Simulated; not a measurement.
# Ca4H8F, r2SCAN: a self-consistent calculation at fixed positions

Program: an electronic-structure code (development build), plane waves with its own PAW datasets. The cell is a crystal's, with a point defect. It was generated, and needn't be a real material.

## Input

Lengths are in Å, energies in eV and positions fractional. Keys for the starting density, mixing and convergence are left out.

```yaml
crystal:
  lattice:
    - [6.339755, 0.066702, -0.058643]
    - [0.040249, 3.843344, -0.055917]
    - [-0.06713, -0.106078, 6.940107]
  atoms:
    - { symbol: Ca, position: [0.273473, 0.264818, 0.375732] }
    - { symbol: Ca, position: [0.226332, 0.7419, 0.891275] }
    - { symbol: Ca, position: [0.753086, 0.220429, 0.119125] }
    - { symbol: Ca, position: [0.727699, 0.747324, 0.619209] }
    - { symbol: H, position: [0.132269, 0.251755, 0.083532] }
    - { symbol: H, position: [0.350827, 0.777031, 0.572343] }
    - { symbol: H, position: [0.646416, 0.252935, 0.422519] }
    - { symbol: H, position: [0.852808, 0.775262, 0.931597] }
    - { symbol: H, position: [0.034736, 0.252988, 0.680236] }
    - { symbol: H, position: [0.473158, 0.729438, 0.185522] }
    - { symbol: H, position: [0.515776, 0.266189, 0.821101] }
    - { symbol: H, position: [0.968423, 0.744213, 0.3158] }
    - { symbol: F, position: [0.006126, 0.305543, 0.778862] }
kpoints:
  mp_grid: { grid: [3, 5, 3], shift: [0.5, 0.0, 0.0] }
magnetization:
  spin_polarized: false
scf:
  occupations: { method: fermi_dirac }
  lower_state_search: "off"
hamiltonian:
  pseudopotentials: { kind: paw }
  xc: r2scan
basis:
  ecutwfc: 500
```

## Result

- Free energy: -8226.9317 eV per cell, -632.8409 eV per atom (its zero depends on the PAW datasets)
- Energy extrapolated to zero smearing: -8226.8796 eV per cell
- Valence electrons: 55
- k-points at the start of the run: 23
- Spin: not polarised

Electrons near each atom are the smooth valence density's integral over a sphere (radii in Å: Ca 1.40, H 0.66, F 0.96). The spheres may overlap, only waves up to 11 Å⁻¹ are summed, and the values aren't ionic charges.

| Atom | Electrons |
|---|---|
| Ca 1 | 8.39 |
| Ca 2 | 8.40 |
| Ca 3 | 8.36 |
| Ca 4 | 8.37 |
| H 5 | 0.68 |
| H 6 | 0.65 |
| H 7 | 0.67 |
| H 8 | 0.68 |
| H 9 | 2.13 |
| H 10 | 0.62 |
| H 11 | 0.61 |
| H 12 | 0.60 |
| F 13 | 7.05 |

Long-wave Fourier components of the smooth valence density, as its integral over the cell times exp(-iG·r), in electrons:

| h k l | d, Å | Re | Im |
|---|---|---|---|
| 0 0 1 | 6.937 | 1.79 | 5.56 |
| 1 0 0 | 6.338 | 5.49 | -0.16 |
| 1 0 -1 | 4.723 | 4.47 | -6.90 |
| 1 0 1 | 4.637 | 4.13 | 6.09 |
| 0 1 0 | 3.841 | -1.83 | -5.20 |
| 0 0 2 | 3.469 | -3.04 | 2.13 |
| 0 1 -1 | 3.403 | 10.7 | 1.50 |
| 0 1 1 | 3.319 | -9.14 | -3.20 |
| 1 1 0 | 3.316 | -1.93 | -2.25 |
| 1 -1 0 | 3.256 | -1.36 | 6.12 |
| 2 0 0 | 3.169 | -15.0 | -1.68 |
| 1 0 -2 | 3.067 | -24.7 | -2.69 |
| 1 1 -1 | 3.033 | 7.96 | 2.71 |
| 1 0 2 | 3.019 | 15.0 | 2.54 |

This state isn't known to be the ground state.
